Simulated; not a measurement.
# O8Mg2Na4Si2, r2SCAN: a self-consistent calculation at fixed positions

Program: an electronic-structure code (development build), plane waves with its own PAW datasets. The cell is strained, with displaced atoms. It was generated, and needn't be a real material.

## Input

Lengths are in Å, energies in eV and positions fractional. Keys for the starting density, mixing and convergence are left out.

```yaml
crystal:
  lattice:
    - [6.760333, 0.115034, 0.057177]
    - [0.089928, 5.393052, -0.080897]
    - [0.045523, -0.077548, 5.088898]
  atoms:
    - { symbol: O, position: [0.730593, 0.610114, 0.447077] }
    - { symbol: O, position: [0.212321, 0.404029, 0.95527] }
    - { symbol: O, position: [0.284602, 0.708009, 0.314972] }
    - { symbol: O, position: [0.784581, 0.265803, 0.810232] }
    - { symbol: Mg, position: [0.992815, 0.182164, 0.99936] }
    - { symbol: Mg, position: [0.505479, 0.790474, 0.495607] }
    - { symbol: O, position: [0.933526, 0.215826, 0.372382] }
    - { symbol: O, position: [0.438876, 0.767082, 0.862668] }
    - { symbol: O, position: [0.542747, 0.15575, 0.435008] }
    - { symbol: O, position: [0.04907, 0.845074, 0.948651] }
    - { symbol: Na, position: [0.495457, 0.188936, 0.996853] }
    - { symbol: Na, position: [0.001133, 0.826515, 0.497367] }
    - { symbol: Na, position: [0.733655, 0.661742, 0.983367] }
    - { symbol: Na, position: [0.253506, 0.340163, 0.482968] }
    - { symbol: Si, position: [0.248172, 0.679772, 0.988801] }
    - { symbol: Si, position: [0.760015, 0.304696, 0.505906] }
kpoints:
  mp_grid: { grid: [3, 4, 4], shift: [0.5, 0.5, 0.5] }
magnetization:
  spin_polarized: false
scf:
  occupations: { method: methfessel_paxton, width: 0.2572 }
  lower_state_search: "off"
hamiltonian:
  pseudopotentials: { kind: paw }
  xc: r2scan
basis:
  ecutwfc: 500
```

## Result

- Free energy: -15653.0820 eV per cell, -978.3176 eV per atom (its zero depends on the PAW datasets)
- Energy extrapolated to zero smearing: -15653.0820 eV per cell
- Valence electrons: 112
- k-points at the start of the run: 24
- Spin: not polarised

Electrons near each atom are the smooth valence density's integral over a sphere (radii in Å: O 0.95, Mg 1.40, Na 1.40, Si 1.40). The spheres may overlap, only waves up to 11 Å⁻¹ are summed, and the values aren't ionic charges.

| Atom | Electrons |
|---|---|
| O 1 | 5.90 |
| O 2 | 5.99 |
| O 3 | 5.92 |
| O 4 | 6.00 |
| Mg 5 | 10.54 |
| Mg 6 | 10.52 |
| O 7 | 6.10 |
| O 8 | 5.99 |
| O 9 | 5.82 |
| O 10 | 5.93 |
| Na 11 | 8.53 |
| Na 12 | 8.59 |
| Na 13 | 8.50 |
| Na 14 | 8.54 |
| Si 15 | 8.28 |
| Si 16 | 8.16 |

Long-wave Fourier components of the smooth valence density, as the integral over the cell of the density times exp(-iG·r), in electrons:

| h k l | d, Å | Re | Im |
|---|---|---|---|
| 1 0 0 | 6.757 | -0.33 | 0.43 |
| 0 1 0 | 5.389 | -0.88 | 0.50 |
| 0 0 1 | 5.087 | -0.21 | -0.43 |
| 1 1 0 | 4.285 | 3.98 | -5.21 |
| 1 -1 0 | 4.145 | 1.29 | 8.25 |
| 1 0 1 | 4.100 | 2.19 | -1.53 |
| 1 0 -1 | 4.029 | 9.91 | 0.56 |
| 0 1 -1 | 3.757 | 0.42 | -7.91 |
| 0 1 1 | 3.644 | 0.12 | -7.55 |
| 2 0 0 | 3.378 | 9.62 | 2.03 |
| 1 1 -1 | 3.298 | 0.71 | -2.21 |
| 1 -1 1 | 3.269 | 1.77 | -2.15 |
| 1 1 1 | 3.256 | 4.01 | -1.15 |
| 1 -1 -1 | 3.160 | 0.79 | -1.29 |

This state isn't known to be the ground state.
